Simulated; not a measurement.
# Au8Al2C6, r2SCAN: a self-consistent calculation at fixed positions

Program: an electronic-structure code (development build), plane waves with its own PAW datasets. The cell is a known structure type with other elements put in, at an estimated volume, with no exact symmetry. It was generated, and needn't be a real material.

## Input

Lengths are in Å, energies in eV and positions fractional. Keys for the starting density, mixing and convergence are left out.

```yaml
crystal:
  lattice:
    - [1.58313617, 2.73276485, -0.01984354]
    - [-1.57281928, 2.7268077, -0.02015644]
    - [0.00242252, -0.17890573, 24.02875937]
  atoms:
    - { symbol: Au, position: [0.280706, 0.327103, 0.048673] }
    - { symbol: Au, position: [0.686578, 0.787489, 0.539565] }
    - { symbol: Au, position: [0.431785, 0.260467, 0.439512] }
    - { symbol: Au, position: [0.597743, 0.751093, 0.949265] }
    - { symbol: Au, position: [0.005871, 0.026348, 0.147432] }
    - { symbol: Au, position: [0.988327, 0.964824, 0.660606] }
    - { symbol: Au, position: [0.030668, 0.972044, 0.341808] }
    - { symbol: Au, position: [0.109835, 0.917692, 0.83357] }
    - { symbol: Al, position: [0.264891, 0.409273, 0.250044] }
    - { symbol: Al, position: [0.604972, 0.663016, 0.754724] }
    - { symbol: C, position: [0.648192, 0.615897, 0.109776] }
    - { symbol: C, position: [0.374533, 0.335464, 0.610084] }
    - { symbol: C, position: [0.662897, 0.702999, 0.388] }
    - { symbol: C, position: [0.394832, 0.348584, 0.892928] }
    - { symbol: C, position: [0.048082, 0.008394, 0.999039] }
    - { symbol: C, position: [0.977713, 0.090223, 0.500468] }
kpoints:
  mp_grid: { grid: [7, 7, 1], shift: [0.5, 0.0, 0.0] }
magnetization:
  spin_polarized: false
scf:
  occupations: { method: fermi_dirac }
  lower_state_search: "off"
hamiltonian:
  pseudopotentials: { kind: paw }
  xc: r2scan
basis:
  ecutwfc: 500
```

## Result

- Free energy: -107868.0874 eV per cell, -6741.7555 eV per atom (its zero depends on the PAW datasets)
- Energy extrapolated to zero smearing: -107867.9680 eV per cell
- Valence electrons: 182
- k-points at the start of the run: 25
- Spin: not polarised

Electrons near each atom are the smooth valence density's integral over a sphere (radii in Å: Au 1.40, Al 1.40, C 1.06). The spheres may overlap, only waves up to 11 Å⁻¹ are summed, and the values aren't ionic charges.

| Atom | Electrons |
|---|---|
| Au 1 | 18.41 |
| Au 2 | 18.45 |
| Au 3 | 18.40 |
| Au 4 | 18.41 |
| Au 5 | 18.45 |
| Au 6 | 18.09 |
| Au 7 | 18.27 |
| Au 8 | 18.13 |
| Al 9 | 1.84 |
| Al 10 | 2.14 |
| C 11 | 4.07 |
| C 12 | 3.63 |
| C 13 | 3.99 |
| C 14 | 3.68 |
| C 15 | 4.07 |
| C 16 | 4.04 |

Long-wave Fourier components of the smooth valence density, as its integral over the cell times exp(-iG·r), in electrons:

| h k l | d, Å | Re | Im |
|---|---|---|---|
| 0 0 1 | 24.027 | 0.72 | -0.77 |
| 0 0 2 | 12.013 | 34.8 | 2.99 |
| 0 0 3 | 8.009 | 1.49 | -10.3 |
| 0 0 4 | 6.007 | -25.6 | -2.07 |
| 0 0 5 | 4.805 | -2.19 | 2.81 |
| 0 0 6 | 4.005 | 33.0 | 4.74 |
| 0 0 7 | 3.432 | -2.09 | 15.9 |
| 0 0 8 | 3.003 | -27.5 | -10.7 |
| 1 0 0 | 2.737 | 14.0 | -7.11 |
| 1 1 0 | 2.729 | 14.6 | 3.89 |
| 0 1 0 | 2.728 | 36.8 | 7.54 |
| 1 0 -1 | 2.721 | 3.92 | -12.0 |
| 1 0 1 | 2.717 | -0.84 | -14.6 |
| 1 1 -1 | 2.717 | -0.06 | -13.9 |

This state isn't known to be the ground state.
